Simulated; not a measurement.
# F6K2Ru, r2SCAN: a self-consistent calculation at fixed positions

Program: an electronic-structure code (development build), plane waves with its own PAW datasets. The cell is a known structure type with other elements put in, at an estimated volume. It was generated, and needn't be a real material.

## Input

Lengths are in Å, energies in eV and positions fractional. Keys for the starting density, mixing and convergence are left out.

```yaml
crystal:
  lattice:
    - [5.825962, 0.0, 0.0]
    - [-2.912981, 5.045433, 0.0]
    - [0.0, 0.0, 4.680455]
  atoms:
    - { symbol: F, position: [0.1626, 0.8374, 0.226] }
    - { symbol: F, position: [0.1626, 0.3252, 0.226] }
    - { symbol: F, position: [0.6748, 0.8374, 0.226] }
    - { symbol: F, position: [0.8374, 0.1626, 0.774] }
    - { symbol: F, position: [0.3252, 0.1626, 0.774] }
    - { symbol: F, position: [0.8374, 0.6748, 0.774] }
    - { symbol: K, position: [0.3333, 0.6667, 0.7088] }
    - { symbol: K, position: [0.6667, 0.3333, 0.2912] }
    - { symbol: Ru, position: [0.0, 0.0, 0.0] }
kpoints:
  mp_grid: { grid: [4, 4, 4], shift: [0.0, 0.0, 0.0] }
magnetization:
  spin_polarized: false
scf:
  occupations: { method: fermi_dirac }
  lower_state_search: "off"
hamiltonian:
  pseudopotentials: { kind: paw }
  xc: r2scan
basis:
  ecutwfc: 500
```

## Result

- Free energy: -13839.3710 eV per cell, -1537.7079 eV per atom (its zero depends on the PAW datasets)
- Energy extrapolated to zero smearing: -13839.1907 eV per cell
- Valence electrons: 76
- k-points at the start of the run: 24
- Spin: not polarised

Electrons near each atom are the smooth valence density's integral over a sphere (radii in Å: F 0.96, K 1.40, Ru 1.40). The spheres may overlap, only waves up to 11 Å⁻¹ are summed, and the values aren't ionic charges.

| Atom | Electrons |
|---|---|
| F 1 | 6.72 |
| F 2 | 6.71 |
| F 3 | 6.71 |
| F 4 | 6.72 |
| F 5 | 6.71 |
| F 6 | 6.71 |
| K 7 | 7.81 |
| K 8 | 7.81 |
| Ru 9 | 15.56 |

Long-wave Fourier components of the smooth valence density, as its integral over the cell times exp(-iG·r), in electrons:

| h k l | d, Å | Re | Im |
|---|---|---|---|
| 1 0 0 | 5.045 | 13.5 | 0.00 |
| 0 1 0 | 5.045 | 13.5 | 0.00 |
| 1 -1 0 | 5.045 | 13.4 | 0.00 |
| 0 0 1 | 4.681 | 14.7 | 0.00 |
| 0 1 1 | 3.431 | 12.8 | 0.00 |
| 0 1 -1 | 3.431 | 12.8 | 0.00 |
| 1 0 1 | 3.431 | 12.8 | 0.00 |
| 1 0 -1 | 3.431 | 12.8 | 0.00 |
| 1 -1 1 | 3.431 | 12.8 | 0.00 |
| 1 -1 -1 | 3.431 | 12.8 | 0.00 |
| 1 1 0 | 2.913 | 8.21 | 0.00 |
| 2 -1 0 | 2.913 | 8.21 | 0.00 |
| 1 -2 0 | 2.913 | 8.21 | 0.00 |
| 2 0 0 | 2.523 | -11.0 | 0.00 |

This state isn't known to be the ground state.
